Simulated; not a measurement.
# CoSmO3Mn2K2P2, PBE: a self-consistent calculation at fixed positions

Program: an electronic-structure code (development build), plane waves with its own PAW datasets. The cell is a stack of two films. It was generated, and needn't be a real material.

## Input

Lengths are in Å, energies in eV and positions fractional. Keys for the starting density, mixing and convergence are left out.

```yaml
crystal:
  lattice:
    - [3.99197, 0.079689, 0.090817]
    - [-0.079689, -3.94695, 0.047737]
    - [0.281106, -0.14776, 12.381968]
  atoms:
    - { symbol: Co, position: [0.323181, 0.938082, 0.203504] }
    - { symbol: Sm, position: [0.842258, 0.438295, 0.065495] }
    - { symbol: O, position: [0.360583, 0.432443, 0.191658] }
    - { symbol: O, position: [0.862937, 0.932973, 0.198153] }
    - { symbol: O, position: [0.32504, 0.930217, 0.069308] }
    - { symbol: Mn, position: [0.339647, 0.429123, 0.802316] }
    - { symbol: Mn, position: [0.821111, 0.944374, 0.804955] }
    - { symbol: K, position: [0.289481, 0.938139, 0.557933] }
    - { symbol: K, position: [0.815762, 0.438179, 0.35483] }
    - { symbol: P, position: [0.312519, 0.940439, 0.939713] }
    - { symbol: P, position: [0.814645, 0.431027, 0.676728] }
kpoints:
  mp_grid: { grid: [5, 5, 2], shift: [0.5, 0.5, 0.0] }
magnetization:
  spin_polarized: false
scf:
  occupations: { method: fermi_dirac }
  lower_state_search: "off"
hamiltonian:
  pseudopotentials: { kind: paw }
  xc: pbe
basis:
  ecutwfc: 420
```

## Result

- Free energy: -27453.3800 eV per cell, -2495.7618 eV per atom (its zero depends on the PAW datasets)
- Energy extrapolated to zero smearing: -27452.8132 eV per cell
- Valence electrons: 109
- k-points at the start of the run: 26
- Spin: not polarised

Electrons near each atom are the smooth valence density's integral over a sphere (radii in Å: Co 1.39, Sm 1.40, O 0.95, Mn 1.40, K 1.40, P 1.39). The spheres may overlap, only waves up to 11 Å⁻¹ are summed, and the values aren't ionic charges.

| Atom | Electrons |
|---|---|
| Co 1 | 17.89 |
| Sm 2 | 13.64 |
| O 3 | 5.64 |
| O 4 | 5.64 |
| O 5 | 5.97 |
| Mn 6 | 14.33 |
| Mn 7 | 14.31 |
| K 8 | 7.90 |
| K 9 | 7.88 |
| P 10 | 5.52 |
| P 11 | 4.50 |

Long-wave Fourier components of the smooth valence density, as its integral over the cell times exp(-iG·r), in electrons:

| h k l | d, Å | Re | Im |
|---|---|---|---|
| 0 0 1 | 12.369 | 26.9 | -5.76 |
| 0 0 2 | 6.185 | -26.4 | -11.2 |
| 0 0 3 | 4.123 | -28.4 | -8.41 |
| 1 0 0 | 3.986 | -2.66 | -7.57 |
| 0 1 0 | 3.944 | 7.88 | 2.08 |
| 1 0 1 | 3.846 | -6.04 | 0.85 |
| 0 1 1 | 3.785 | 3.86 | -4.77 |
| 1 0 -1 | 3.744 | 5.19 | -1.91 |
| 0 1 -1 | 3.730 | -2.90 | 4.88 |
| 1 0 2 | 3.423 | -4.92 | 6.56 |
| 0 1 2 | 3.364 | -2.01 | -9.37 |
| 0 1 -2 | 3.288 | -10.2 | 6.61 |
| 1 0 -2 | 3.282 | 15.4 | 1.92 |
| 0 0 4 | 3.092 | 5.36 | -17.3 |

This state isn't known to be the ground state.
